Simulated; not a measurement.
# Cl8Li6Co, a composed functional: a self-consistent calculation at fixed positions

Program: an electronic-structure code (development build), plane waves with its own PAW datasets. The cell is strained, with displaced atoms. It was generated, and needn't be a real material.

## Input

Lengths are in Å, energies in eV and positions fractional. Keys for the starting density, mixing and convergence are left out.

```yaml
crystal:
  lattice:
    - [0.00687, 4.996753, 4.987322]
    - [5.01977, -0.017043, 5.011236]
    - [4.984269, 4.985166, 0.018458]
  atoms:
    - { symbol: Cl, position: [0.766331, 0.235805, 0.236457] }
    - { symbol: Cl, position: [0.253881, 0.764827, 0.230617] }
    - { symbol: Cl, position: [0.238206, 0.749362, 0.781028] }
    - { symbol: Cl, position: [0.758624, 0.228672, 0.776491] }
    - { symbol: Cl, position: [0.261474, 0.225392, 0.768064] }
    - { symbol: Cl, position: [0.772868, 0.752639, 0.266863] }
    - { symbol: Cl, position: [0.243859, 0.253169, 0.269572] }
    - { symbol: Cl, position: [0.764079, 0.74742, 0.741914] }
    - { symbol: Li, position: [0.534947, 0.991628, 0.981711] }
    - { symbol: Li, position: [0.531449, 0.985897, 0.505532] }
    - { symbol: Li, position: [0.014525, 0.517193, 0.469822] }
    - { symbol: Li, position: [0.009383, 0.492635, 0.047506] }
    - { symbol: Li, position: [0.497928, 0.504957, 0.003739] }
    - { symbol: Li, position: [0.996856, 0.006265, 0.496809] }
    - { symbol: Co, position: [0.960231, 0.018703, 0.020271] }
kpoints:
  mp_grid: { grid: [3, 3, 3], shift: [0.5, 0.5, 0.0] }
magnetization:
  spin_polarized: false
scf:
  occupations: { method: fermi_dirac }
  lower_state_search: "off"
hamiltonian:
  pseudopotentials: { kind: paw }
  xc: { exchange: r2scan, correlation: pbe }
basis:
  ecutwfc: 500
```

## Result

- Free energy: -15057.2831 eV per cell, -1003.8189 eV per atom (its zero depends on the PAW datasets)
- Energy extrapolated to zero smearing: -15057.1875 eV per cell
- Valence electrons: 91
- k-points at the start of the run: 14
- Spin: not polarised

Electrons near each atom are the smooth valence density's integral over a sphere (radii in Å: Cl 1.28, Li 1.40, Co 1.39). The spheres may overlap, only waves up to 11 Å⁻¹ are summed, and the values aren't ionic charges.

| Atom | Electrons |
|---|---|
| Cl 1 | 6.39 |
| Cl 2 | 6.31 |
| Cl 3 | 6.30 |
| Cl 4 | 6.36 |
| Cl 5 | 6.29 |
| Cl 6 | 6.38 |
| Cl 7 | 6.35 |
| Cl 8 | 6.34 |
| Li 9 | 2.84 |
| Li 10 | 2.88 |
| Li 11 | 2.96 |
| Li 12 | 2.84 |
| Li 13 | 2.81 |
| Li 14 | 2.76 |
| Co 15 | 16.63 |

Long-wave Fourier components of the smooth valence density, as its integral over the cell times exp(-iG·r), in electrons:

| h k l | d, Å | Re | Im |
|---|---|---|---|
| 0 1 0 | 5.798 | 17.9 | -1.17 |
| 1 1 1 | 5.772 | 18.9 | 0.13 |
| 1 0 0 | 5.761 | 17.3 | 4.20 |
| 0 0 1 | 5.744 | 17.5 | -2.86 |
| 1 0 1 | 4.999 | 9.86 | -1.41 |
| 0 1 1 | 4.998 | 10.1 | -2.38 |
| 1 1 0 | 4.990 | 10.2 | 3.94 |
| 1 2 1 | 3.546 | 9.65 | -1.99 |
| 1 -1 0 | 3.545 | 8.81 | 5.73 |
| 0 1 -1 | 3.534 | 9.94 | -2.15 |
| 2 1 1 | 3.530 | 9.64 | 5.93 |
| 1 1 2 | 3.525 | 9.85 | -2.57 |
| 1 0 -1 | 3.517 | 8.73 | 5.90 |
| 0 2 1 | 3.026 | 12.7 | -4.76 |

This state isn't known to be the ground state.
